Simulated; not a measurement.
# Hg4F8C, a composed functional: a self-consistent calculation at fixed positions

Program: an electronic-structure code (development build), plane waves with its own PAW datasets. The cell is a crystal's, with a point defect. It was generated, and needn't be a real material.

## Input

Lengths are in Å, energies in eV and positions fractional. Keys for the starting density, mixing and convergence are left out.

```yaml
crystal:
  lattice:
    - [-5.591409, -0.101303, -0.198295]
    - [0.198295, 0.071909, 5.511412]
    - [2.996155, 5.737179, 2.926763]
  atoms:
    - { symbol: Hg, position: [0.99879, 0.003815, 0.016191] }
    - { symbol: Hg, position: [0.490481, 0.50901, 0.013392] }
    - { symbol: Hg, position: [0.752248, 0.764792, 0.484971] }
    - { symbol: Hg, position: [0.242446, 0.2359, 0.488077] }
    - { symbol: F, position: [0.878273, 0.139822, 0.233032] }
    - { symbol: F, position: [0.407433, 0.595078, 0.278802] }
    - { symbol: F, position: [0.639833, 0.862074, 0.75251] }
    - { symbol: F, position: [0.150493, 0.371495, 0.769397] }
    - { symbol: F, position: [0.616105, 0.358294, 0.749949] }
    - { symbol: F, position: [0.136178, 0.843529, 0.762114] }
    - { symbol: F, position: [0.859811, 0.636572, 0.251024] }
    - { symbol: F, position: [0.382266, 0.140472, 0.262866] }
    - { symbol: C, position: [0.490869, 0.008244, 0.946204] }
kpoints:
  mp_grid: { grid: [4, 4, 3], shift: [0.0, 0.5, 0.0] }
magnetization:
  spin_polarized: false
scf:
  occupations: { method: fermi_dirac }
  lower_state_search: "off"
hamiltonian:
  pseudopotentials: { kind: paw }
  xc: { exchange: r2scan, correlation: pbe }
basis:
  ecutwfc: 500
```

## Result

- Free energy: -62021.5335 eV per cell, -4770.8872 eV per atom (its zero depends on the PAW datasets)
- Energy extrapolated to zero smearing: -62021.4591 eV per cell
- Valence electrons: 140
- k-points at the start of the run: 24
- Spin: not polarised

Electrons near each atom are the smooth valence density's integral over a sphere (radii in Å: Hg 1.40, F 0.96, C 1.06). The spheres may overlap, only waves up to 11 Å⁻¹ are summed, and the values aren't ionic charges.

| Atom | Electrons |
|---|---|
| Hg 1 | 18.29 |
| Hg 2 | 18.39 |
| Hg 3 | 18.30 |
| Hg 4 | 18.34 |
| F 5 | 6.72 |
| F 6 | 6.72 |
| F 7 | 6.68 |
| F 8 | 6.68 |
| F 9 | 6.67 |
| F 10 | 6.70 |
| F 11 | 6.71 |
| F 12 | 6.72 |
| C 13 | 2.98 |

Long-wave Fourier components of the smooth valence density, as its integral over the cell times exp(-iG·r), in electrons:

| h k l | d, Å | Re | Im |
|---|---|---|---|
| 0 0 1 | 5.647 | 3.38 | -4.86 |
| 1 0 -1 | 5.072 | -4.09 | 0.52 |
| 0 1 1 | 4.992 | -0.84 | 0.56 |
| 1 0 0 | 4.934 | -4.41 | -0.29 |
| 0 1 0 | 4.899 | 3.97 | -0.44 |
| 1 -1 -1 | 4.062 | -2.96 | 11.1 |
| 1 1 0 | 3.785 | -2.54 | 1.93 |
| 1 -1 -2 | 3.367 | 48.4 | 3.96 |
| 1 -1 0 | 3.233 | 53.7 | 1.90 |
| 1 0 -2 | 3.172 | -2.60 | 1.75 |
| 1 1 -1 | 3.154 | 51.7 | 1.16 |
| 0 1 2 | 3.142 | 3.85 | -0.04 |
| 1 1 1 | 3.134 | 46.5 | -0.73 |
| 0 1 -1 | 3.072 | 1.98 | -1.13 |

This state isn't known to be the ground state.
